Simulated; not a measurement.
# P8Fe2As, a composed functional: a self-consistent calculation at fixed positions

Program: an electronic-structure code (development build), plane waves with its own PAW datasets. The cell is a crystal's, with a point defect. It was generated, and needn't be a real material.

## Input

Lengths are in Å, energies in eV and positions fractional. Keys for the starting density, mixing and convergence are left out.

```yaml
crystal:
  lattice:
    - [5.225137, -0.077972, 0.005308]
    - [2.692121, -5.196228, 0.151674]
    - [-0.005865, 0.161378, -5.580376]
  atoms:
    - { symbol: P, position: [0.741543, 0.955439, 0.693941] }
    - { symbol: P, position: [0.264456, 0.044404, 0.194726] }
    - { symbol: P, position: [0.696621, 0.042782, 0.303172] }
    - { symbol: P, position: [0.290503, 0.977031, 0.796102] }
    - { symbol: Fe, position: [0.158347, 0.660101, 0.756963] }
    - { symbol: Fe, position: [0.821085, 0.337306, 0.250583] }
    - { symbol: P, position: [0.376087, 0.637124, 0.367097] }
    - { symbol: P, position: [0.638354, 0.357096, 0.859694] }
    - { symbol: P, position: [0.992082, 0.359017, 0.629135] }
    - { symbol: P, position: [0.004531, 0.62503, 0.135996] }
    - { symbol: As, position: [0.05035, 0.004408, 0.457674] }
kpoints:
  mp_grid: { grid: [4, 4, 3], shift: [0.5, 0.5, 0.0] }
magnetization:
  spin_polarized: false
scf:
  occupations: { method: cold, width: 0.0503 }
  lower_state_search: "off"
hamiltonian:
  pseudopotentials: { kind: paw }
  xc: { exchange: { rpw86: 0.4, b88: 0.6 }, correlation: lda }
basis:
  ecutwfc: 420
```

## Result

- Free energy: -20169.5164 eV per cell, -1833.5924 eV per atom (its zero depends on the PAW datasets)
- Energy extrapolated to zero smearing: -20169.5153 eV per cell
- Valence electrons: 87
- k-points at the start of the run: 24
- Spin: not polarised

Electrons near each atom are the smooth valence density's integral over a sphere (radii in Å: P 1.39, Fe 1.40, As 1.40). The spheres may overlap, only waves up to 11 Å⁻¹ are summed, and the values aren't ionic charges.

| Atom | Electrons |
|---|---|
| P 1 | 5.34 |
| P 2 | 5.70 |
| P 3 | 5.67 |
| P 4 | 5.17 |
| Fe 5 | 16.55 |
| Fe 6 | 17.00 |
| P 7 | 5.21 |
| P 8 | 4.80 |
| P 9 | 5.19 |
| P 10 | 4.71 |
| As 11 | 16.54 |

Long-wave Fourier components of the smooth valence density, as its integral over the cell times exp(-iG·r), in electrons:

| h k l | d, Å | Re | Im |
|---|---|---|---|
| 0 0 1 | 5.573 | -12.5 | -3.43 |
| 0 1 0 | 5.149 | 2.23 | -1.21 |
| 1 1 0 | 4.716 | 24.7 | -3.59 |
| 1 0 0 | 4.603 | 25.0 | -2.79 |
| 0 1 -1 | 3.896 | 7.01 | 3.59 |
| 0 1 1 | 3.678 | -29.6 | -2.23 |
| 1 1 -1 | 3.649 | 10.1 | 7.92 |
| 1 0 1 | 3.594 | 8.32 | 0.79 |
| 1 1 1 | 3.553 | -30.3 | -0.37 |
| 1 0 -1 | 3.506 | -27.7 | 2.99 |
| 1 2 0 | 2.909 | -17.6 | -5.50 |
| 1 -1 0 | 2.830 | -16.5 | -4.10 |
| 0 0 2 | 2.787 | -19.4 | 5.81 |
| 1 2 -1 | 2.633 | -8.95 | 1.11 |

This state isn't known to be the ground state.
